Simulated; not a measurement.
# Ca2O3Cu, r2SCANh: a self-consistent calculation at fixed positions

Program: an electronic-structure code (development build), plane waves with its own PAW datasets. The cell matches entry 1525978 of the Crystallography Open Database, at 1.031 times its volume per atom.

## Input

Lengths are in Å, energies in eV and positions fractional. Keys for the starting density, mixing and convergence are left out.

```yaml
crystal:
  lattice:
    - [-6.17666779, 1.90047432, 1.64239768]
    - [6.17666779, -1.90047432, 1.64239768]
    - [6.17666779, 1.90047432, -1.64239768]
  atoms:
    - { symbol: Ca, position: [0.5, 0.161, 0.661] }
    - { symbol: Ca, position: [0.5, 0.839, 0.339] }
    - { symbol: O, position: [0.0, 0.0, 0.0] }
    - { symbol: Cu, position: [0.5, 0.0, 0.5], spin: 1.0 }
    - { symbol: O, position: [0.5, 0.339, 0.839] }
    - { symbol: O, position: [0.5, 0.661, 0.161] }
kpoints:
  mp_grid: { grid: [4, 3, 3], shift: [0, 0, 0] }
magnetization:
  spin_polarized: true
scf:
  occupations: { method: fermi_dirac, width: 0.0122 }
hamiltonian:
  pseudopotentials: { kind: paw }
  xc: r2scanh
basis:
  ecutwfc: 500
```

## Result

The hybrid ran on the mesh above. Its free energy and density were then corrected to a 7×6×5 mesh, by adding the change that an r2SCAN run showed between the two meshes.

- Free energy: -11976.2851 eV per cell, -1996.0475 eV per atom (its zero depends on the PAW datasets)
- Valence electrons: 57
- k-points at the start of the run: 19
- Spin: collinear
- Total spin moment of the cell: about 1.0 μB

Electrons near each atom are the smooth valence density's integral over a sphere (radii in Å: Ca 1.40, O 0.95, Cu 1.40). The spheres may overlap, only waves up to 11 Å⁻¹ are summed, and the values aren't ionic charges. The spin moments are the program's own, from other spheres that don't overlap.

| Atom | Electrons | Spin moment, μB |
|---|---|---|
| Ca 1 | 9.06 | 0.00 |
| Ca 2 | 9.06 | 0.00 |
| O 3 | 5.52 | 0.63 |
| Cu 4 | 19.64 | 0.05 |
| O 5 | 5.62 | 0.17 |
| O 6 | 5.62 | 0.17 |

Long-wave Fourier components of the smooth valence density, as its integral over the cell times exp(-iG·r), in electrons:

| h k l | d, Å | Re | Im |
|---|---|---|---|
| 1 -1 -1 | 6.177 | 10.9 | 0.00 |
| 1 -1 0 | 3.633 | -12.1 | 0.00 |
| 0 0 1 | 3.633 | -12.1 | 0.00 |
| 1 0 -1 | 3.175 | 20.8 | 0.00 |
| 0 1 0 | 3.175 | 20.8 | 0.00 |
| 2 -2 -2 | 3.088 | 6.26 | 0.00 |
| 2 -2 -1 | 2.793 | -8.06 | 0.00 |
| 1 -1 -2 | 2.793 | -8.07 | 0.00 |
| 2 -1 -2 | 2.568 | 15.8 | 0.00 |
| 1 -2 -1 | 2.568 | 15.7 | 0.00 |
| 1 0 0 | 2.485 | -26.9 | 0.00 |
| 0 1 -1 | 2.485 | -26.9 | 0.00 |
| 2 -1 -1 | 2.306 | -2.20 | 0.00 |
| 1 0 -2 | 2.306 | -2.20 | 0.00 |

This state isn't known to be the ground state.
